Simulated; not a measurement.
# Yb2Au6, PBE +U: a self-consistent calculation at fixed positions

Program: an electronic-structure code (development build), plane waves with its own PAW datasets. The cell matches entry 1510516 of the Crystallography Open Database, at 1.002 times its volume per atom.

## Input

Lengths are in Å, energies in eV and positions fractional. Keys for the starting density, mixing and convergence are left out.

```yaml
crystal:
  lattice:
    - [5.98399473, 0.0, 0.0]
    - [0.0, 4.93129198, 0.0]
    - [0.0, 0.0, 5.08039151]
  atoms:
    - { symbol: Yb, position: [0.0, 0.0, 0.655] }
    - { symbol: Yb, position: [0.5, 0.5, 0.345] }
    - { symbol: Au, position: [0.25, 0.0, 0.155] }
    - { symbol: Au, position: [0.75, 0.0, 0.155] }
    - { symbol: Au, position: [0.75, 0.5, 0.845] }
    - { symbol: Au, position: [0.25, 0.5, 0.845] }
    - { symbol: Au, position: [0.0, 0.5, 0.345] }
    - { symbol: Au, position: [0.5, 0.0, 0.655] }
kpoints:
  mp_grid: { grid: [3, 4, 4], shift: [0.5, 0.0, 0.0] }
magnetization:
  spin_polarized: true
scf:
  occupations: { method: gaussian, width: 0.1001 }
hamiltonian:
  pseudopotentials: { kind: paw }
  xc: pbe
  hubbard: { projectors: atomic, sites: [{ species: Yb, l: f, u_eff: 6.8 }] }
basis:
  ecutwfc: 420
```

## Result

- Free energy: -106489.3613 eV per cell, -13311.1702 eV per atom (its zero depends on the PAW datasets)
- Energy extrapolated to zero smearing: -106489.3564 eV per cell
- Valence electrons: 162
- k-points at the start of the run: 18
- Spin: collinear, with every site's spin moment under 0.01 μB

Electrons near each atom are the smooth valence density's integral over a sphere (radii in Å: Yb 1.40, Au 1.40). The spheres may overlap, only waves up to 11 Å⁻¹ are summed, and the values aren't ionic charges.

| Atom | Electrons |
|---|---|
| Yb 1 | 22.31 |
| Yb 2 | 22.31 |
| Au 3 | 17.88 |
| Au 4 | 17.88 |
| Au 5 | 17.88 |
| Au 6 | 17.88 |
| Au 7 | 17.89 |
| Au 8 | 17.89 |

Long-wave Fourier components of the smooth valence density, as its integral over the cell times exp(-iG·r), in electrons:

| h k l | d, Å | Re | Im |
|---|---|---|---|
| 0 0 1 | 5.080 | -5.35 | 0.00 |
| 1 0 1 | 3.873 | 0.00 | 7.84 |
| 1 0 -1 | 3.873 | 0.00 | -7.84 |
| 1 1 0 | 3.806 | 9.48 | 0.00 |
| 1 -1 0 | 3.806 | 9.48 | 0.00 |
| 0 1 1 | 3.538 | 0.00 | 7.78 |
| 0 1 -1 | 3.538 | 0.00 | -7.78 |
| 1 1 1 | 3.046 | -5.37 | 0.00 |
| 1 1 -1 | 3.046 | -5.37 | 0.00 |
| 1 -1 1 | 3.046 | -5.37 | 0.00 |
| 1 -1 -1 | 3.046 | -5.37 | 0.00 |
| 2 0 0 | 2.992 | 9.77 | 0.00 |
| 2 0 1 | 2.578 | -50.7 | 0.00 |
| 2 0 -1 | 2.578 | -50.7 | 0.00 |

This state isn't known to be the ground state.
